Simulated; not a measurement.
# Ni4La2, PBE: a self-consistent calculation at fixed positions

Program: an electronic-structure code (development build), plane waves with its own PAW datasets. The cell is a known structure type with other elements put in, at an estimated volume. It was generated, and needn't be a real material.

## Input

Lengths are in Å, energies in eV and positions fractional. Keys for the starting density, mixing and convergence are left out.

```yaml
crystal:
  lattice:
    - [0.0, 3.685803, 3.685803]
    - [3.685803, 0.0, 3.685803]
    - [3.685803, 3.685803, 0.0]
  atoms:
    - { symbol: Ni, position: [0.625, 0.625, 0.625] }
    - { symbol: Ni, position: [0.125, 0.625, 0.625] }
    - { symbol: Ni, position: [0.625, 0.625, 0.125] }
    - { symbol: Ni, position: [0.625, 0.125, 0.625] }
    - { symbol: La, position: [0.0, 0.0, 0.0] }
    - { symbol: La, position: [0.25, 0.25, 0.25] }
kpoints:
  mp_grid: { grid: [4, 4, 4], shift: [0.0, 0.0, 0.0] }
magnetization:
  spin_polarized: false
scf:
  occupations: { method: fermi_dirac }
  lower_state_search: "off"
hamiltonian:
  pseudopotentials: { kind: paw }
  xc: pbe
basis:
  ecutwfc: 420
```

## Result

- Free energy: -35861.0267 eV per cell, -5976.8378 eV per atom (its zero depends on the PAW datasets)
- Energy extrapolated to zero smearing: -35860.9678 eV per cell
- Valence electrons: 94
- k-points at the start of the run: 8
- Spin: not polarised

Electrons near each atom are the smooth valence density's integral over a sphere (radii in Å: Ni 1.38, La 1.40). The spheres may overlap, only waves up to 11 Å⁻¹ are summed, and the values aren't ionic charges.

| Atom | Electrons |
|---|---|
| Ni 1 | 17.64 |
| Ni 2 | 17.64 |
| Ni 3 | 17.64 |
| Ni 4 | 17.64 |
| La 5 | 8.47 |
| La 6 | 8.47 |

Long-wave Fourier components of the smooth valence density, as its integral over the cell times exp(-iG·r), in electrons:

| h k l | d, Å | Re | Im |
|---|---|---|---|
| 0 0 1 | 4.256 | -15.6 | 15.6 |
| 0 1 0 | 4.256 | -15.6 | 15.6 |
| 1 0 0 | 4.256 | -15.6 | 15.6 |
| 1 1 1 | 4.256 | -15.6 | -15.6 |
| 1 2 1 | 2.606 | 6.01 | 0.00 |
| 2 1 1 | 2.606 | 6.01 | 0.00 |
| 0 1 -1 | 2.606 | 6.01 | 0.00 |
| 1 0 -1 | 2.606 | 6.01 | 0.00 |
| 1 1 2 | 2.606 | 6.01 | 0.00 |
| 1 -1 0 | 2.606 | 6.01 | 0.00 |
| 0 1 2 | 2.223 | 18.1 | 18.1 |
| 0 2 1 | 2.223 | 18.1 | 18.1 |
| 1 0 2 | 2.223 | 18.1 | 18.1 |
| 1 1 -1 | 2.223 | 18.1 | -18.1 |

This state isn't known to be the ground state.
